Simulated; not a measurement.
# AgO2Cu, r2SCAN +U: a self-consistent calculation at fixed positions

Program: an electronic-structure code (development build), plane waves with its own PAW datasets. The cell is strained, with displaced atoms. It was generated, and needn't be a real material.

## Input

Lengths are in Å, energies in eV and positions fractional. Keys for the starting density, mixing and convergence are left out.

```yaml
crystal:
  lattice:
    - [3.040269, -0.022251, -0.012832]
    - [-1.539405, 2.642146, 0.032728]
    - [-1.552721, 0.950078, 6.200492]
  atoms:
    - { symbol: Ag, position: [0.044166, 0.076811, 0.000799] }
    - { symbol: O, position: [0.071407, 0.8431, 0.327987] }
    - { symbol: O, position: [0.807374, 0.00392, 0.686855] }
    - { symbol: Cu, position: [0.513546, 0.501714, 0.527995] }
kpoints:
  mp_grid: { grid: [7, 7, 3], shift: [0.0, 0.5, 0.5] }
magnetization:
  spin_polarized: true
scf:
  occupations: { method: fermi_dirac }
hamiltonian:
  pseudopotentials: { kind: paw }
  xc: r2scan
  hubbard:
    projectors: all-electron-ortho-atomic
    sites: [{ species: Cu, l: d, u_eff: 4.18 }]
basis:
  ecutwfc: 500
```

## Result

- Free energy: -15367.2032 eV per cell, -3841.8008 eV per atom (its zero depends on the PAW datasets)
- Energy extrapolated to zero smearing: -15367.1878 eV per cell
- Valence electrons: 50
- k-points at the start of the run: 74
- Spin: collinear
- Total spin moment of the cell: about 1.9 μB

Electrons near each atom are the smooth valence density's integral over a sphere (radii in Å: Ag 1.40, O 0.95, Cu 1.40). The spheres may overlap, only waves up to 11 Å⁻¹ are summed, and the values aren't ionic charges. The spin moments are the program's own, from other spheres that don't overlap.

| Atom | Electrons | Spin moment, μB |
|---|---|---|
| Ag 1 | 18.19 | 0.08 |
| O 2 | 5.56 | 0.54 |
| O 3 | 5.71 | 0.38 |
| Cu 4 | 18.99 | 0.82 |

Eigenvalues of the Hubbard occupation matrices (spin up; spin down):

- Cu 4 3d: 0.99 0.99 0.99 1.00 1.00; 0.50 0.73 0.99 0.99 1.00

Long-wave Fourier components of the smooth valence density, as the integral over the cell of the density times exp(-iG·r), in electrons:

| h k l | d, Å | Re | Im |
|---|---|---|---|
| 0 0 1 | 6.184 | -5.11 | 3.19 |
| 0 0 2 | 3.092 | 20.9 | -4.62 |
| 1 -1 -1 | 2.629 | 3.89 | 0.63 |
| 0 1 0 | 2.597 | 2.68 | -1.83 |
| 1 0 0 | 2.591 | 2.38 | 0.11 |
| 0 1 1 | 2.544 | 23.2 | -7.35 |
| 1 -1 0 | 2.535 | 25.8 | 1.09 |
| 1 0 -1 | 2.516 | 26.3 | -0.53 |
| 1 -1 -2 | 2.317 | 15.5 | 5.63 |
| 1 0 1 | 2.281 | 15.2 | -8.18 |
| 0 1 -1 | 2.269 | 16.1 | -5.36 |
| 0 1 2 | 2.166 | -8.72 | -2.45 |
| 1 -1 1 | 2.139 | -8.86 | 5.71 |
| 1 0 -2 | 2.135 | -8.43 | -8.52 |

This state isn't known to be the ground state.
